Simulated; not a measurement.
# AuF5Cu, PBE +U with spin-orbit coupling: a self-consistent calculation at fixed positions

Program: an electronic-structure code (development build), plane waves with its own PAW datasets. The cell is strained, with displaced atoms. It was generated, and needn't be a real material.

## Input

Lengths are in Å, energies in eV and positions fractional. Keys for the starting density, mixing and convergence are left out.

```yaml
crystal:
  lattice:
    - [5.526223, -0.039232, 0.008823]
    - [-0.003191, 4.89688, -0.040448]
    - [-0.550723, -1.123282, 3.484266]
  atoms:
    - { symbol: Au, position: [0.000525, 0.984669, 0.010089] }
    - { symbol: F, position: [0.142533, 0.252421, 0.799909] }
    - { symbol: F, position: [0.851433, 0.75345, 0.186792] }
    - { symbol: F, position: [0.508219, 0.469519, 0.552498] }
    - { symbol: F, position: [0.657226, 0.142834, 0.940773] }
    - { symbol: F, position: [0.308901, 0.865791, 0.094527] }
    - { symbol: Cu, position: [0.500171, 0.492905, 0.994909], spin: 1, spin_axis: [-0.14876, -0.30342, 0.94117] }
kpoints:
  mp_grid: { grid: [4, 4, 5], shift: [0.0, 0.0, 0.0] }
magnetization:
  noncollinear: true
  spin_orbit: true
scf:
  occupations: { method: fermi_dirac }
hamiltonian:
  pseudopotentials: { kind: paw_fr }
  xc: pbe
  hubbard:
    projectors: all-electron-ortho-atomic
    sites: [{ species: Cu, l: d, u_eff: 1.98 }]
basis:
  ecutwfc: 420
```

## Result

- Free energy: -23846.7642 eV per cell, -3406.6806 eV per atom (its zero depends on the PAW datasets)
- Energy extrapolated to zero smearing: -23846.7615 eV per cell
- Valence electrons: 73
- k-points at the start of the run: 80
- Spin: spinor wavefunctions
- Total spin moment of the cell: about (-0.1, -0.3, 0.9) μB

Electrons near each atom are the smooth valence density's integral over a sphere (radii in Å: Au 1.40, F 0.96, Cu 1.40). The spheres may overlap, only waves up to 11 Å⁻¹ are summed, and the values aren't ionic charges. The spin moments are the program's own, under a smooth weight round each atom that overlaps its neighbours', so an atom can show some of a neighbour's spin and they needn't add up to the total.

| Atom | Electrons | Spin moment (x, y, z), μB |
|---|---|---|
| Au 1 | 18.79 | 0.00, 0.00, 0.02 |
| F 2 | 6.72 | 0.00, 0.00, 0.01 |
| F 3 | 6.88 | 0.00, 0.00, 0.01 |
| F 4 | 6.87 | -0.03, -0.06, 0.23 |
| F 5 | 6.69 | -0.01, -0.02, 0.08 |
| F 6 | 6.78 | -0.01, -0.01, 0.05 |
| Cu 7 | 19.57 | -0.10, -0.20, 0.71 |

Eigenvalues of the Hubbard occupation matrices (spin and orbital together):

- Cu 7 3d: 0.28 0.98 0.98 0.98 0.99 0.99 0.99 0.99 1.00 1.00

Long-wave Fourier components of the smooth valence density, as its integral over the cell times exp(-iG·r), in electrons:

| h k l | d, Å | Re | Im |
|---|---|---|---|
| 1 0 0 | 5.459 | -5.71 | -0.17 |
| 0 1 0 | 4.647 | 0.39 | -0.81 |
| 1 -1 0 | 3.641 | 32.3 | -4.63 |
| 0 0 1 | 3.476 | 36.6 | 0.69 |
| 1 1 0 | 3.444 | 28.8 | 3.01 |
| 0 1 -1 | 3.333 | -5.89 | 5.52 |
| 1 0 -1 | 3.163 | -3.16 | 2.93 |
| 1 1 -1 | 2.993 | 19.8 | 1.42 |
| 1 0 1 | 2.745 | 2.95 | -2.45 |
| 2 0 0 | 2.730 | 21.1 | -2.00 |
| 1 -1 1 | 2.717 | 6.87 | 0.49 |
| 0 1 1 | 2.438 | 18.5 | -2.38 |
| 2 -1 0 | 2.414 | 3.35 | 2.09 |
| 1 -1 -1 | 2.351 | 17.8 | -3.48 |

This state isn't known to be the ground state.
